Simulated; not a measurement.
# SnMn3N, a composed functional: a self-consistent calculation at fixed positions

Program: an electronic-structure code (development build), plane waves with its own PAW datasets. The cell is strained, with displaced atoms. It was generated, and needn't be a real material.

## Input

Lengths are in Å, energies in eV and positions fractional. Keys for the starting density, mixing and convergence are left out.

```yaml
crystal:
  lattice:
    - [4.275132, -0.052094, 0.138211]
    - [-0.052094, 4.007749, 0.003334]
    - [0.138211, 0.003334, 4.037655]
  atoms:
    - { symbol: Sn, position: [0.028264, 0.033765, 0.019662] }
    - { symbol: Mn, position: [0.978015, 0.506132, 0.472571], spin: 4.5 }
    - { symbol: Mn, position: [0.506145, 0.986985, 0.497001], spin: -4.5 }
    - { symbol: Mn, position: [0.449603, 0.506377, 0.994997], spin: 4.5 }
    - { symbol: "N", position: [0.453953, 0.53144, 0.515396] }
kpoints:
  mp_grid: { grid: [3, 3, 3], shift: [0, 0, 0] }
magnetization:
  spin_polarized: true
scf:
  occupations: { method: gaussian, width: 0.0166 }
hamiltonian:
  pseudopotentials: { kind: paw }
  xc: { exchange: pbesol, correlation: pbesol, exx: { coeff: 0.07 } }
basis:
  ecutwfc: 420
```

## Result

The hybrid ran on the mesh above. Its free energy and density were then corrected to a 4×5×5 mesh, by adding the change that a PBEsol run showed between the two meshes.

- Free energy: -17948.1665 eV per cell, -3589.6333 eV per atom (its zero depends on the PAW datasets)
- Valence electrons: 64
- k-points at the start of the run: 14
- Spin: collinear
- Total spin moment of the cell: about 2.7 μB

Electrons near each atom are the smooth valence density's integral over a sphere (radii in Å: Sn 1.40, Mn 1.40, N 1.02). The spheres may overlap, only waves up to 11 Å⁻¹ are summed, and the values aren't ionic charges. The spin moments are the program's own, from other spheres that don't overlap.

| Atom | Electrons | Spin moment, μB |
|---|---|---|
| Sn 1 | 12.47 | -0.06 |
| Mn 2 | 14.51 | 2.88 |
| Mn 3 | 14.76 | -2.83 |
| Mn 4 | 14.74 | 2.66 |
| N 5 | 5.02 | -0.05 |

Long-wave Fourier components of the smooth valence density, as its integral over the cell times exp(-iG·r), in electrons:

| h k l | d, Å | Re | Im |
|---|---|---|---|
| 1 0 0 | 4.267 | -5.44 | -4.69 |
| 0 0 1 | 4.031 | -5.76 | -2.79 |
| 0 1 0 | 4.007 | -6.14 | 0.60 |
| 1 0 1 | 3.033 | 1.82 | -8.84 |
| 1 -1 0 | 2.958 | 0.26 | 4.93 |
| 1 1 0 | 2.885 | 0.04 | -1.35 |
| 0 1 1 | 2.846 | 0.31 | -3.09 |
| 0 1 -1 | 2.838 | 0.71 | -3.07 |
| 1 0 -1 | 2.837 | 1.10 | -2.24 |
| 1 -1 1 | 2.437 | 29.8 | 3.93 |
| 1 1 1 | 2.400 | 28.8 | 2.50 |
| 1 -1 -1 | 2.337 | 29.4 | 1.10 |
| 1 1 -1 | 2.295 | 28.7 | -0.44 |
| 2 0 0 | 2.133 | 29.3 | 5.57 |

This state isn't known to be the ground state.
